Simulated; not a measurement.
# Mo10B4Sb2, r2SCAN: a self-consistent calculation at fixed positions

Program: an electronic-structure code (development build), plane waves with its own PAW datasets. The cell is a known structure type with other elements put in, then strained and with its atoms displaced. It was generated, and needn't be a real material.

## Input

Lengths are in Å, energies in eV and positions fractional. Keys for the starting density, mixing and convergence are left out.

```yaml
crystal:
  lattice:
    - [-0.000911, 6.463064, 0.026557]
    - [6.503818, -0.000911, -0.175642]
    - [3.412906, 3.206665, -5.807009]
  atoms:
    - { symbol: Mo, position: [0.797224, 0.320563, 0.726092] }
    - { symbol: Mo, position: [0.33088, 0.463922, 0.709708] }
    - { symbol: Mo, position: [0.461254, 0.973126, 0.729882] }
    - { symbol: Mo, position: [0.963123, 0.82194, 0.752625] }
    - { symbol: Mo, position: [0.687009, 0.551376, 0.283097] }
    - { symbol: Mo, position: [0.203342, 0.72254, 0.258471] }
    - { symbol: Mo, position: [0.034752, 0.219358, 0.241481] }
    - { symbol: Mo, position: [0.544197, 0.033431, 0.267628] }
    - { symbol: Mo, position: [0.013242, 0.00139, 0.994453] }
    - { symbol: Mo, position: [0.514354, 0.485965, 0.98318] }
    - { symbol: B, position: [0.869867, 0.371436, 0.999926] }
    - { symbol: B, position: [0.38337, 0.115792, 0.004944] }
    - { symbol: B, position: [0.146055, 0.605094, 0.985556] }
    - { symbol: B, position: [0.628208, 0.879877, 0.99536] }
    - { symbol: Sb, position: [0.261889, 0.281666, 0.483327] }
    - { symbol: Sb, position: [0.736229, 0.750334, 0.509669] }
kpoints:
  mp_grid: { grid: [3, 3, 3], shift: [0.5, 0.0, 0.5] }
magnetization:
  spin_polarized: false
scf:
  occupations: { method: fermi_dirac }
  lower_state_search: "off"
hamiltonian:
  pseudopotentials: { kind: paw }
  xc: r2scan
basis:
  ecutwfc: 500
```

## Result

- Free energy: -63298.2282 eV per cell, -3956.1393 eV per atom (its zero depends on the PAW datasets)
- Energy extrapolated to zero smearing: -63298.0104 eV per cell
- Valence electrons: 182
- k-points at the start of the run: 14
- Spin: not polarised

Electrons near each atom are the smooth valence density's integral over a sphere (radii in Å: Mo 1.40, B 1.15, Sb 1.40). The spheres may overlap, only waves up to 11 Å⁻¹ are summed, and the values aren't ionic charges.

| Atom | Electrons |
|---|---|
| Mo 1 | 12.67 |
| Mo 2 | 12.73 |
| Mo 3 | 12.59 |
| Mo 4 | 12.60 |
| Mo 5 | 12.65 |
| Mo 6 | 12.66 |
| Mo 7 | 12.67 |
| Mo 8 | 12.63 |
| Mo 9 | 12.75 |
| Mo 10 | 12.80 |
| B 11 | 2.77 |
| B 12 | 2.88 |
| B 13 | 2.80 |
| B 14 | 2.78 |
| Sb 15 | 13.60 |
| Sb 16 | 13.71 |

Long-wave Fourier components of the smooth valence density, as its integral over the cell times exp(-iG·r), in electrons:

| h k l | d, Å | Re | Im |
|---|---|---|---|
| 0 1 1 | 5.789 | 5.67 | -2.15 |
| 0 0 1 | 5.726 | -1.85 | 1.06 |
| 1 0 0 | 5.649 | -5.59 | 1.14 |
| 1 0 1 | 5.608 | 3.76 | -2.67 |
| 0 1 0 | 5.521 | -1.66 | -0.48 |
| 1 1 1 | 4.582 | 19.3 | 1.64 |
| 1 -1 0 | 4.582 | 22.4 | -1.23 |
| 1 -1 -1 | 3.658 | -8.16 | -6.81 |
| 1 1 2 | 3.636 | -6.61 | 3.18 |
| 1 1 0 | 3.521 | -1.58 | -0.88 |
| 1 -1 1 | 3.502 | -0.46 | -0.65 |
| 0 1 2 | 3.373 | -6.45 | -1.93 |
| 1 0 -1 | 3.299 | 7.47 | 0.78 |
| 1 0 2 | 3.275 | -2.04 | -1.80 |

This state isn't known to be the ground state.
